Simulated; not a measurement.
# Y2Nb2O8, a composed functional: a self-consistent calculation at fixed positions

Program: an electronic-structure code (development build), plane waves with its own PAW datasets. The cell is a slab in vacuum. It was generated, and needn't be a real material.

## Input

Lengths are in Å, energies in eV and positions fractional. Keys for the starting density, mixing and convergence are left out.

```yaml
crystal:
  lattice:
    - [5.278728, 0.0, 0.0]
    - [2.44506, 6.011385, 0.0]
    - [0.0, 0.0, 13.801432]
  atoms:
    - { symbol: "Y", position: [0.505939, 0.530146, 0.203263] }
    - { symbol: "Y", position: [0.818313, 0.952722, 0.292741] }
    - { symbol: Nb, position: [0.918145, 0.680457, 0.036027] }
    - { symbol: Nb, position: [0.199297, 0.153653, 0.138113] }
    - { symbol: O, position: [0.260734, 0.490946, 0.082507] }
    - { symbol: O, position: [0.915692, 0.282822, 0.277434] }
    - { symbol: O, position: [0.845297, 0.348748, 0.091402] }
    - { symbol: O, position: [0.451238, 0.205399, 0.22228] }
    - { symbol: O, position: [0.732356, 0.770634, 0.152086] }
    - { symbol: O, position: [0.168426, 0.584041, 0.318213] }
    - { symbol: O, position: [0.386475, 0.053091, 0.016702] }
    - { symbol: O, position: [0.18497, 0.895283, 0.17567] }
kpoints:
  mp_grid: { grid: [4, 3, 1], shift: [0.5, 0.0, 0.0] }
magnetization:
  spin_polarized: false
scf:
  occupations: { method: fermi_dirac }
  lower_state_search: "off"
hamiltonian:
  pseudopotentials: { kind: paw }
  xc:
    exchange: { pbe: { weight: 1.0, kappa: 0.816, mu: 0.1491 } }
    correlation: pbesol
basis:
  ecutwfc: 420
```

## Result

- Free energy: -21159.7322 eV per cell, -1763.3110 eV per atom (its zero depends on the PAW datasets)
- Energy extrapolated to zero smearing: -21159.6177 eV per cell
- Valence electrons: 96
- k-points at the start of the run: 6
- Spin: not polarised

Electrons near each atom are the smooth valence density's integral over a sphere (radii in Å: Y 1.40, Nb 1.40, O 0.95). The spheres may overlap, only waves up to 11 Å⁻¹ are summed, and the values aren't ionic charges.

| Atom | Electrons |
|---|---|
| Y 1 | 9.02 |
| Y 2 | 8.79 |
| Nb 3 | 11.53 |
| Nb 4 | 12.37 |
| O 5 | 5.68 |
| O 6 | 5.51 |
| O 7 | 5.65 |
| O 8 | 5.77 |
| O 9 | 5.68 |
| O 10 | 5.44 |
| O 11 | 5.55 |
| O 12 | 5.80 |

Long-wave Fourier components of the smooth valence density, as its integral over the cell times exp(-iG·r), in electrons:

| h k l | d, Å | Re | Im |
|---|---|---|---|
| 0 0 1 | 13.801 | 40.1 | -66.6 |
| 0 0 2 | 6.901 | -16.5 | -33.3 |
| 0 1 0 | 6.011 | -1.83 | -1.42 |
| 0 1 1 | 5.511 | -5.80 | 1.28 |
| 0 1 -1 | 5.511 | 2.09 | 0.23 |
| 1 0 0 | 4.890 | 9.11 | -5.25 |
| 1 1 0 | 4.775 | -9.77 | 4.22 |
| 1 0 1 | 4.609 | -0.52 | -9.85 |
| 1 0 -1 | 4.609 | 5.21 | -0.69 |
| 0 0 3 | 4.601 | -1.99 | -2.58 |
| 0 1 2 | 4.533 | -6.32 | 8.19 |
| 0 1 -2 | 4.533 | -0.58 | 4.30 |
| 1 1 1 | 4.512 | -11.3 | -6.62 |
| 1 1 -1 | 4.512 | -17.2 | -4.16 |

This state isn't known to be the ground state.
